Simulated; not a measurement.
# Zn3Ti2Ce, r2SCAN +U: a self-consistent calculation at fixed positions

Program: an electronic-structure code (development build), plane waves with its own PAW datasets. The cell is a known structure type with other elements put in, at an estimated volume. It was generated, and needn't be a real material.

## Input

Lengths are in Å, energies in eV and positions fractional. Keys for the starting density, mixing and convergence are left out.

```yaml
crystal:
  lattice:
    - [2.66589067, 4.61745612, 0.0]
    - [-2.66589067, 4.61745612, 0.0]
    - [0.0, 0.0, 4.25618259]
  atoms:
    - { symbol: Zn, position: [0.5, 0.5, 0.5] }
    - { symbol: Zn, position: [0.5, 0.0, 0.5] }
    - { symbol: Zn, position: [0.0, 0.5, 0.5] }
    - { symbol: Ti, position: [0.3333, 0.3334, 0.0] }
    - { symbol: Ti, position: [0.6666, 0.6667, 0.0] }
    - { symbol: Ce, position: [0.0, 0.0, 0.0] }
kpoints:
  mp_grid: { grid: [4, 4, 4], shift: [0.0, 0.0, 0.5] }
magnetization:
  spin_polarized: true
scf:
  occupations: { method: fermi_dirac, width: 0.0163 }
hamiltonian:
  pseudopotentials: { kind: paw }
  xc: r2scan
  hubbard:
    projectors: all-electron-ortho-atomic
    sites:
      - { species: Ce, l: f, u_eff: 5.31 }
      - { species: Ti, l: d, u_eff: 5.33 }
basis:
  ecutwfc: 500
```

## Result

- Free energy: -21567.1928 eV per cell, -3594.5321 eV per atom (its zero depends on the PAW datasets)
- Energy extrapolated to zero smearing: -21567.1915 eV per cell
- Valence electrons: 72
- k-points at the start of the run: 32 (the crystal's symmetry wasn't imposed)
- Spin: collinear
- Total spin moment of the cell: about 1.2 μB

Electrons near each atom are the smooth valence density's integral over a sphere (radii in Å: Zn 1.40, Ti 1.40, Ce 1.40). The spheres may overlap, only waves up to 11 Å⁻¹ are summed, and the values aren't ionic charges. The spin moments are the program's own, from other spheres that don't overlap.

| Atom | Electrons | Spin moment, μB |
|---|---|---|
| Zn 1 | 11.60 | -0.02 |
| Zn 2 | 11.59 | -0.03 |
| Zn 3 | 11.60 | -0.03 |
| Ti 4 | 11.15 | 1.82 |
| Ti 5 | 11.12 | -1.77 |
| Ce 6 | 9.39 | 1.10 |

Long-wave Fourier components of the smooth valence density, as its integral over the cell times exp(-iG·r), in electrons:

| h k l | d, Å | Re | Im |
|---|---|---|---|
| 0 1 0 | 4.617 | -12.0 | 0.00 |
| 1 0 0 | 4.617 | -12.0 | -0.03 |
| 1 1 0 | 4.617 | -12.0 | 0.03 |
| 0 0 1 | 4.256 | -4.20 | -0.01 |
| 0 1 1 | 3.130 | 5.98 | 0.00 |
| 0 1 -1 | 3.130 | 5.99 | 0.01 |
| 1 0 1 | 3.130 | 5.94 | -0.02 |
| 1 0 -1 | 3.130 | 5.94 | -0.01 |
| 1 1 1 | 3.130 | 5.94 | 0.01 |
| 1 1 -1 | 3.130 | 5.95 | 0.01 |
| 1 -1 0 | 2.666 | 8.97 | 0.02 |
| 1 2 0 | 2.666 | 8.97 | -0.02 |
| 2 1 0 | 2.666 | 8.98 | 0.00 |
| 0 2 0 | 2.309 | 18.1 | 0.10 |

A later search on this cell and these settings reached a state 1.1 meV per atom lower, so the state above isn't the ground state. An open f shell has many self-consistent states, and a run often ends in a higher one.
